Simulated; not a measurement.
# In2LuSi2, PBE: a self-consistent calculation at fixed positions

Program: an electronic-structure code (development build), plane waves with its own PAW datasets. The cell is a known structure type with other elements put in, at an estimated volume, with no exact symmetry. It was generated, and needn't be a real material.

## Input

Lengths are in Å, energies in eV and positions fractional. Keys for the starting density, mixing and convergence are left out.

```yaml
crystal:
  lattice:
    - [4.47901135, 0.00811221, -0.03228037]
    - [-2.23247993, 3.89866195, -0.00841973]
    - [-0.05133133, -0.04509569, 7.08138801]
  atoms:
    - { symbol: In, position: [0.249686, 0.599724, 0.599259] }
    - { symbol: In, position: [0.645859, 0.317995, 0.395613] }
    - { symbol: Lu, position: [0.977426, 0.96811, 0.963922] }
    - { symbol: Si, position: [0.303636, 0.741363, 0.303836] }
    - { symbol: Si, position: [0.591831, 0.256714, 0.747342] }
kpoints:
  mp_grid: { grid: [5, 5, 3], shift: [0.0, 0.5, 0.0] }
magnetization:
  spin_polarized: false
scf:
  occupations: { method: gaussian, width: 0.0165 }
  lower_state_search: "off"
hamiltonian:
  pseudopotentials: { kind: paw }
  xc: pbe
basis:
  ecutwfc: 420
```

## Result

- Free energy: -27196.8210 eV per cell, -5439.3642 eV per atom (its zero depends on the PAW datasets)
- Energy extrapolated to zero smearing: -27196.8208 eV per cell
- Valence electrons: 59
- k-points at the start of the run: 38
- Spin: not polarised

Electrons near each atom are the smooth valence density's integral over a sphere (radii in Å: In 1.40, Lu 1.40, Si 1.40). The spheres may overlap, only waves up to 11 Å⁻¹ are summed, and the values aren't ionic charges.

| Atom | Electrons |
|---|---|
| In 1 | 11.82 |
| In 2 | 11.76 |
| Lu 3 | 22.65 |
| Si 4 | 3.67 |
| Si 5 | 3.36 |

Long-wave Fourier components of the smooth valence density, as its integral over the cell times exp(-iG·r), in electrons:

| h k l | d, Å | Re | Im |
|---|---|---|---|
| 0 0 1 | 7.080 | 2.64 | 5.04 |
| 0 1 0 | 3.902 | 7.63 | 0.93 |
| 1 0 0 | 3.890 | 11.4 | 0.05 |
| 1 -1 0 | 3.879 | 6.92 | -2.78 |
| 0 0 2 | 3.540 | 18.7 | 9.39 |
| 1 0 -1 | 3.437 | 15.7 | -1.91 |
| 0 1 -1 | 3.436 | 31.1 | 2.87 |
| 1 -1 -1 | 3.411 | 31.8 | -5.09 |
| 0 1 1 | 3.400 | 20.3 | 7.34 |
| 1 -1 1 | 3.393 | 18.9 | 3.33 |
| 1 0 1 | 3.383 | 27.9 | 10.9 |
| 1 0 -2 | 2.643 | 25.7 | -1.41 |
| 0 1 -2 | 2.639 | 3.75 | -6.56 |
| 1 -1 -2 | 2.623 | 1.89 | -7.43 |

This state isn't known to be the ground state.
